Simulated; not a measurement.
# GeAg2Cl6, revPBE: a self-consistent calculation at fixed positions

Program: an electronic-structure code (development build), plane waves with its own PAW datasets. The cell is a known structure type with other elements put in, at an estimated volume. It was generated, and needn't be a real material.

## Input

Lengths are in Å, energies in eV and positions fractional. Keys for the starting density, mixing and convergence are left out.

```yaml
crystal:
  lattice:
    - [6.646777, 0.0, 0.0]
    - [-3.323389, 5.756283, 0.0]
    - [-3.323389, 1.918761, 5.639341]
  atoms:
    - { symbol: Ge, position: [0.5, 0.5, 0.5001] }
    - { symbol: Ag, position: [0.7657, 0.2343, 0.297] }
    - { symbol: Ag, position: [0.2343, 0.7657, 0.703] }
    - { symbol: Cl, position: [0.37217, 0.26833, 0.25641] }
    - { symbol: Cl, position: [0.73167, 0.84743, 0.25641] }
    - { symbol: Cl, position: [0.15257, 0.62783, 0.25641] }
    - { symbol: Cl, position: [0.62783, 0.73167, 0.74359] }
    - { symbol: Cl, position: [0.26833, 0.15257, 0.74359] }
    - { symbol: Cl, position: [0.84743, 0.37217, 0.74359] }
kpoints:
  mp_grid: { grid: [4, 4, 3], shift: [0.0, 0.0, 0.5] }
magnetization:
  spin_polarized: false
scf:
  occupations: { method: fermi_dirac }
  lower_state_search: "off"
hamiltonian:
  pseudopotentials: { kind: paw }
  xc: revpbe
basis:
  ecutwfc: 420
```

## Result

- Free energy: -25990.1085 eV per cell, -2887.7898 eV per atom (its zero depends on the PAW datasets)
- Energy extrapolated to zero smearing: -25990.1082 eV per cell
- Valence electrons: 94
- k-points at the start of the run: 26
- Spin: not polarised

Electrons near each atom are the smooth valence density's integral over a sphere (radii in Å: Ge 1.40, Ag 1.40, Cl 1.28). The spheres may overlap, only waves up to 11 Å⁻¹ are summed, and the values aren't ionic charges.

| Atom | Electrons |
|---|---|
| Ge 1 | 12.89 |
| Ag 2 | 17.83 |
| Ag 3 | 17.83 |
| Cl 4 | 6.20 |
| Cl 5 | 6.20 |
| Cl 6 | 6.20 |
| Cl 7 | 6.20 |
| Cl 8 | 6.20 |
| Cl 9 | 6.20 |

Long-wave Fourier components of the smooth valence density, as its integral over the cell times exp(-iG·r), in electrons:

| h k l | d, Å | Re | Im |
|---|---|---|---|
| 0 0 1 | 5.639 | -23.2 | 0.01 |
| 0 1 0 | 5.449 | -11.4 | 0.00 |
| 1 -1 -1 | 5.449 | -11.4 | -0.01 |
| 1 0 0 | 5.449 | -11.4 | 0.00 |
| 0 1 1 | 4.759 | -13.7 | -0.01 |
| 1 -1 0 | 4.759 | -13.7 | 0.00 |
| 1 0 -1 | 4.759 | -13.7 | 0.01 |
| 0 1 -1 | 3.408 | 31.0 | 0.01 |
| 1 -1 -2 | 3.408 | 31.0 | 0.01 |
| 1 0 1 | 3.408 | 31.0 | -0.01 |
| 1 -2 -1 | 3.323 | 26.5 | 0.01 |
| 1 1 0 | 3.323 | 26.5 | 0.00 |
| 2 -1 -1 | 3.323 | 26.5 | 0.01 |
| 0 1 2 | 2.917 | 3.70 | 0.01 |

This state isn't known to be the ground state.
